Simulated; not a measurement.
# RbZn4Cr3, PBEsol: a self-consistent calculation at fixed positions

Program: an electronic-structure code (development build), plane waves with its own PAW datasets. The cell is a known structure type with other elements put in, at an estimated volume. It was generated, and needn't be a real material.

## Input

Lengths are in Å, energies in eV and positions fractional. Keys for the starting density, mixing and convergence are left out.

```yaml
crystal:
  lattice:
    - [3.900148, 0.0, 0.0]
    - [0.0, 3.900148, 0.0]
    - [0.0, 0.0, 9.674227]
  atoms:
    - { symbol: Rb, position: [0.0, 0.0, 0.5] }
    - { symbol: Zn, position: [0.0, 0.5, 0.15773] }
    - { symbol: Zn, position: [0.5, 0.0, 0.15773] }
    - { symbol: Zn, position: [0.0, 0.5, 0.84227] }
    - { symbol: Zn, position: [0.5, 0.0, 0.84227] }
    - { symbol: Cr, position: [0.5, 0.5, 0.28642] }
    - { symbol: Cr, position: [0.5, 0.5, 0.71358] }
    - { symbol: Cr, position: [0.0, 0.0, 0.0] }
kpoints:
  mp_grid: { grid: [5, 5, 2], shift: [0.5, 0.5, 0.5] }
magnetization:
  spin_polarized: false
scf:
  occupations: { method: fermi_dirac }
  lower_state_search: "off"
hamiltonian:
  pseudopotentials: { kind: paw }
  xc: pbesol
basis:
  ecutwfc: 420
```

## Result

- Free energy: -26376.9091 eV per cell, -3297.1136 eV per atom (its zero depends on the PAW datasets)
- Energy extrapolated to zero smearing: -26376.6087 eV per cell
- Valence electrons: 99
- k-points at the start of the run: 6
- Spin: not polarised

Electrons near each atom are the smooth valence density's integral over a sphere (radii in Å: Rb 1.40, Zn 1.40, Cr 1.40). The spheres may overlap, only waves up to 11 Å⁻¹ are summed, and the values aren't ionic charges.

| Atom | Electrons |
|---|---|
| Rb 1 | 7.55 |
| Zn 2 | 11.71 |
| Zn 3 | 11.71 |
| Zn 4 | 11.71 |
| Zn 5 | 11.71 |
| Cr 6 | 13.38 |
| Cr 7 | 13.38 |
| Cr 8 | 13.46 |

Long-wave Fourier components of the smooth valence density, as its integral over the cell times exp(-iG·r), in electrons:

| h k l | d, Å | Re | Im |
|---|---|---|---|
| 0 0 1 | 9.674 | 24.4 | 0.00 |
| 0 0 2 | 4.837 | -19.5 | 0.00 |
| 0 1 0 | 3.900 | -5.39 | 0.00 |
| 1 0 0 | 3.900 | -5.39 | 0.00 |
| 0 1 1 | 3.617 | 9.96 | 0.00 |
| 0 1 -1 | 3.617 | 9.96 | 0.00 |
| 1 0 1 | 3.617 | 9.96 | 0.00 |
| 1 0 -1 | 3.617 | 9.96 | 0.00 |
| 0 0 3 | 3.225 | -17.0 | 0.00 |
| 0 1 2 | 3.036 | 30.5 | 0.00 |
| 0 1 -2 | 3.036 | 30.5 | 0.00 |
| 1 0 2 | 3.036 | 30.5 | 0.00 |
| 1 0 -2 | 3.036 | 30.5 | 0.00 |
| 1 1 0 | 2.758 | -1.83 | 0.00 |

This state isn't known to be the ground state.
